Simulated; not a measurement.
# C5Si4Tb2, PBE: a self-consistent calculation at fixed positions

Program: an electronic-structure code (development build), plane waves with its own PAW datasets. The cell is a crystal's, with a point defect. It was generated, and needn't be a real material.

## Input

Lengths are in Å, energies in eV and positions fractional. Keys for the starting density, mixing and convergence are left out.

```yaml
crystal:
  lattice:
    - [5.9287, 0.087363, 0.01112]
    - [0.087363, 5.955951, 0.009918]
    - [0.007452, 0.006647, 3.968899]
  atoms:
    - { symbol: C, position: [0.134151, 0.665537, 0.520503] }
    - { symbol: C, position: [0.355729, 0.133787, 0.460159] }
    - { symbol: C, position: [0.832004, 0.313304, 0.461715] }
    - { symbol: C, position: [0.6502, 0.814656, 0.547729] }
    - { symbol: Si, position: [0.354884, 0.867981, 0.50758] }
    - { symbol: Si, position: [0.134523, 0.377839, 0.492327] }
    - { symbol: Si, position: [0.648919, 0.123437, 0.521731] }
    - { symbol: Si, position: [0.84924, 0.650129, 0.50136] }
    - { symbol: Tb, position: [0.984139, 0.026658, 0.980585] }
    - { symbol: Tb, position: [0.514903, 0.512304, 0.966363] }
    - { symbol: C, position: [0.005537, 0.458647, 0.923261] }
kpoints:
  mp_grid: { grid: [3, 3, 5], shift: [0.5, 0.0, 0.5] }
magnetization:
  spin_polarized: false
scf:
  occupations: { method: fermi_dirac }
  lower_state_search: "off"
hamiltonian:
  pseudopotentials: { kind: paw }
  xc: pbe
basis:
  ecutwfc: 420
```

## Result

- Free energy: -23666.4091 eV per cell, -2151.4917 eV per atom (its zero depends on the PAW datasets)
- Energy extrapolated to zero smearing: -23665.6615 eV per cell
- Valence electrons: 74
- k-points at the start of the run: 23
- Spin: not polarised

Electrons near each atom are the smooth valence density's integral over a sphere (radii in Å: C 1.06, Si 1.40, Tb 1.40). The spheres may overlap, only waves up to 11 Å⁻¹ are summed, and the values aren't ionic charges.

| Atom | Electrons |
|---|---|
| C 1 | 4.32 |
| C 2 | 4.32 |
| C 3 | 4.21 |
| C 4 | 4.49 |
| Si 5 | 5.21 |
| Si 6 | 5.00 |
| Si 7 | 5.22 |
| Si 8 | 5.42 |
| Tb 9 | 17.02 |
| Tb 10 | 16.98 |
| C 11 | 3.64 |

Long-wave Fourier components of the smooth valence density, as its integral over the cell times exp(-iG·r), in electrons:

| h k l | d, Å | Re | Im |
|---|---|---|---|
| 0 1 0 | 5.954 | -2.69 | -1.57 |
| 1 0 0 | 5.927 | 3.44 | 3.80 |
| 1 1 0 | 4.264 | 18.7 | -4.43 |
| 1 -1 0 | 4.140 | 17.6 | 4.04 |
| 0 0 1 | 3.969 | 11.0 | 6.16 |
| 0 1 1 | 3.307 | -4.46 | -4.42 |
| 1 0 1 | 3.303 | 1.59 | 1.60 |
| 0 1 -1 | 3.297 | -1.04 | -0.18 |
| 1 0 -1 | 3.292 | 3.46 | 2.09 |
| 0 2 0 | 2.977 | 19.1 | -5.59 |
| 2 0 0 | 2.963 | 21.1 | -0.39 |
| 1 1 1 | 2.912 | 24.5 | -0.56 |
| 1 1 -1 | 2.898 | 24.3 | -5.38 |
| 1 -1 1 | 2.865 | 22.7 | 6.90 |

This state isn't known to be the ground state.
